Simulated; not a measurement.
# S4Na8, r2SCAN: a self-consistent calculation at fixed positions

Program: an electronic-structure code (development build), plane waves with its own PAW datasets. The cell is disordered. It was generated, and needn't be a real material.

## Input

Lengths are in Å, energies in eV and positions fractional. Keys for the starting density, mixing and convergence are left out.

```yaml
crystal:
  lattice:
    - [6.588268, -0.446722, -0.456467]
    - [0.64538, 5.624971, 1.099544]
    - [0.137346, 0.628626, 6.109768]
  atoms:
    - { symbol: S, position: [0.358946, 0.038039, 0.77226] }
    - { symbol: S, position: [0.971641, 0.395674, 0.548476] }
    - { symbol: S, position: [0.062189, 0.125218, 0.869987] }
    - { symbol: S, position: [0.385203, 0.35132, 0.035631] }
    - { symbol: Na, position: [0.027211, 0.521429, 0.960853] }
    - { symbol: Na, position: [0.683057, 0.28535, 0.819887] }
    - { symbol: Na, position: [0.718617, 0.251968, 0.299113] }
    - { symbol: Na, position: [0.652459, 0.766662, 0.981399] }
    - { symbol: Na, position: [0.329969, 0.398053, 0.423818] }
    - { symbol: Na, position: [0.312047, 0.909717, 0.194415] }
    - { symbol: Na, position: [0.062237, 0.925017, 0.557452] }
    - { symbol: Na, position: [0.686397, 0.731866, 0.458861] }
kpoints:
  mp_grid: { grid: [3, 3, 3], shift: [0.0, 0.0, 0.0] }
magnetization:
  spin_polarized: false
scf:
  occupations: { method: gaussian, width: 0.0903 }
  lower_state_search: "off"
hamiltonian:
  pseudopotentials: { kind: paw }
  xc: r2scan
basis:
  ecutwfc: 500
```

## Result

- Free energy: -15533.0997 eV per cell, -1294.4250 eV per atom (its zero depends on the PAW datasets)
- Energy extrapolated to zero smearing: -15533.0945 eV per cell
- Valence electrons: 96
- k-points at the start of the run: 14
- Spin: not polarised

Electrons near each atom are the smooth valence density's integral over a sphere (radii in Å: S 1.32, Na 1.40). The spheres may overlap, only waves up to 11 Å⁻¹ are summed, and the values aren't ionic charges.

| Atom | Electrons |
|---|---|
| S 1 | 5.53 |
| S 2 | 5.52 |
| S 3 | 5.63 |
| S 4 | 5.43 |
| Na 5 | 8.47 |
| Na 6 | 8.58 |
| Na 7 | 8.48 |
| Na 8 | 8.43 |
| Na 9 | 8.57 |
| Na 10 | 8.54 |
| Na 11 | 8.48 |
| Na 12 | 8.45 |

Long-wave Fourier components of the smooth valence density, as its integral over the cell times exp(-iG·r), in electrons:

| h k l | d, Å | Re | Im |
|---|---|---|---|
| 1 0 0 | 6.601 | -1.78 | 2.06 |
| 0 0 1 | 5.863 | 1.37 | 0.81 |
| 0 1 0 | 5.510 | -1.06 | -7.05 |
| 0 1 1 | 4.777 | 2.27 | 1.76 |
| 1 0 -1 | 4.534 | -1.48 | -9.69 |
| 1 1 0 | 4.338 | -2.67 | -6.58 |
| 1 0 1 | 4.248 | -7.04 | 9.45 |
| 1 -1 0 | 4.129 | -0.08 | -6.66 |
| 1 -1 -1 | 3.889 | -15.3 | -0.82 |
| 1 1 1 | 3.852 | -6.84 | -5.19 |
| 0 1 -1 | 3.530 | -5.23 | -1.37 |
| 2 0 0 | 3.301 | -10.3 | -10.4 |
| 1 1 -1 | 3.210 | -9.12 | -2.39 |
| 1 -1 1 | 3.024 | -10.0 | 2.85 |

This state isn't known to be the ground state.
